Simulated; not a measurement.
# Ag2Ge2Cu2, r2SCAN: a self-consistent calculation at fixed positions

Program: an electronic-structure code (development build), plane waves with its own PAW datasets. The cell is a known structure type with other elements put in, then strained and with its atoms displaced. It was generated, and needn't be a real material.

## Input

Lengths are in Å, energies in eV and positions fractional. Keys for the starting density, mixing and convergence are left out.

```yaml
crystal:
  lattice:
    - [4.175882, 0.00797, 0.003081]
    - [-2.081039, 3.610242, -0.001841]
    - [0.004831, -0.000544, 6.555169]
  atoms:
    - { symbol: Ag, position: [0.684881, 0.351865, 0.329035] }
    - { symbol: Ag, position: [0.34502, 0.678151, 0.802252] }
    - { symbol: Ge, position: [0.660508, 0.344061, 0.707844] }
    - { symbol: Ge, position: [0.349002, 0.692764, 0.211729] }
    - { symbol: Cu, position: [0.010417, 0.983895, 0.011392] }
    - { symbol: Cu, position: [0.976565, 0.989261, 0.492266] }
kpoints:
  mp_grid: { grid: [5, 5, 3], shift: [0.5, 0.0, 0.0] }
magnetization:
  spin_polarized: false
scf:
  occupations: { method: fermi_dirac }
  lower_state_search: "off"
hamiltonian:
  pseudopotentials: { kind: paw }
  xc: r2scan
basis:
  ecutwfc: 500
```

## Result

- Free energy: -37073.5822 eV per cell, -6178.9304 eV per atom (its zero depends on the PAW datasets)
- Energy extrapolated to zero smearing: -37073.5422 eV per cell
- Valence electrons: 104
- k-points at the start of the run: 38
- Spin: not polarised

Electrons near each atom are the smooth valence density's integral over a sphere (radii in Å: Ag 1.40, Ge 1.40, Cu 1.40). The spheres may overlap, only waves up to 11 Å⁻¹ are summed, and the values aren't ionic charges.

| Atom | Electrons |
|---|---|
| Ag 1 | 18.47 |
| Ag 2 | 18.39 |
| Ge 3 | 13.13 |
| Ge 4 | 13.04 |
| Cu 5 | 18.34 |
| Cu 6 | 18.41 |

Long-wave Fourier components of the smooth valence density, as its integral over the cell times exp(-iG·r), in electrons:

| h k l | d, Å | Re | Im |
|---|---|---|---|
| 0 0 1 | 6.555 | -2.98 | -1.05 |
| 1 0 0 | 3.622 | 5.67 | 2.93 |
| 0 1 0 | 3.614 | 6.93 | 5.16 |
| 1 -1 0 | 3.610 | 6.75 | -2.24 |
| 0 0 2 | 3.278 | -5.58 | 8.93 |
| 1 0 1 | 3.172 | 5.09 | -20.2 |
| 1 0 -1 | 3.168 | -4.65 | -12.8 |
| 0 1 -1 | 3.165 | 5.64 | 16.0 |
| 0 1 1 | 3.165 | -0.77 | 11.4 |
| 1 -1 1 | 3.164 | -3.47 | 8.97 |
| 1 -1 -1 | 3.160 | 4.58 | 10.5 |
| 1 0 2 | 2.432 | 38.3 | -0.54 |
| 1 0 -2 | 2.429 | 43.6 | 5.79 |
| 1 -1 2 | 2.428 | 40.7 | -7.19 |

This state isn't known to be the ground state.
